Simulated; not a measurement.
# Yb2N2, r2SCAN +U: a self-consistent calculation at fixed positions

Program: an electronic-structure code (development build), plane waves with its own PAW datasets. The cell is strained, with displaced atoms. It was generated, and needn't be a real material.

## Input

Lengths are in Å, energies in eV and positions fractional. Keys for the starting density, mixing and convergence are left out.

```yaml
crystal:
  lattice:
    - [-2.422652, -0.031405, 2.3957]
    - [2.42362, -0.001217, 2.396668]
    - [0.030188, 4.81424, -0.032621]
  atoms:
    - { symbol: Yb, position: [0.987974, 0.992512, 0.997748], spin: 1.0 }
    - { symbol: Yb, position: [0.504911, 0.501158, 0.504265], spin: -1.0 }
    - { symbol: "N", position: [0.021555, 0.002169, 0.510015], spin: 0.0 }
    - { symbol: "N", position: [0.485732, 0.488445, 0.008323], spin: 0.0 }
kpoints:
  mp_grid: { grid: [5, 5, 4], shift: [0.5, 0.5, 0.5] }
magnetization:
  spin_polarized: true
scf:
  occupations: { method: fermi_dirac, width: 0.0784 }
hamiltonian:
  pseudopotentials: { kind: paw }
  xc: r2scan
  hubbard:
    projectors: all-electron-ortho-atomic
    sites: [{ species: Yb, l: f, u_eff: 5.64 }]
basis:
  ecutwfc: 500
```

## Result

- Free energy: -28387.0164 eV per cell, -7096.7541 eV per atom (its zero depends on the PAW datasets)
- Energy extrapolated to zero smearing: -28387.0164 eV per cell
- Valence electrons: 58
- k-points at the start of the run: 50
- Spin: collinear
- Total spin moment of the cell: about 0.0 μB

Electrons near each atom are the smooth valence density's integral over a sphere (radii in Å: Yb 1.40, N 1.02). The spheres may overlap, only waves up to 11 Å⁻¹ are summed, and the values aren't ionic charges. The spin moments are the program's own, from other spheres that don't overlap.

| Atom | Electrons | Spin moment, μB |
|---|---|---|
| Yb 1 | 22.05 | 0.99 |
| Yb 2 | 22.06 | -0.99 |
| N 3 | 4.90 | 0.00 |
| N 4 | 4.89 | 0.00 |

Long-wave Fourier components of the smooth valence density, as its integral over the cell times exp(-iG·r), in electrons:

| h k l | d, Å | Re | Im |
|---|---|---|---|
| 0 0 1 | 4.814 | 0.01 | 0.87 |
| 0 1 0 | 3.408 | -0.01 | 0.61 |
| 1 0 0 | 3.406 | -0.06 | 0.97 |
| 1 0 -1 | 2.805 | 24.5 | 0.66 |
| 0 1 -1 | 2.783 | 24.5 | 0.23 |
| 0 1 1 | 2.780 | 24.4 | 0.61 |
| 1 0 1 | 2.757 | 24.3 | 1.02 |
| 1 -1 0 | 2.423 | 33.7 | -0.24 |
| 0 0 2 | 2.407 | 33.5 | -1.02 |
| 1 1 0 | 2.396 | 33.2 | 1.20 |
| 1 -1 -1 | 2.175 | 0.00 | 0.45 |
| 1 1 -1 | 2.157 | -0.12 | 2.23 |
| 1 -1 1 | 2.154 | 0.04 | 1.54 |
| 1 1 1 | 2.134 | -0.05 | 3.28 |

This state isn't known to be the ground state.
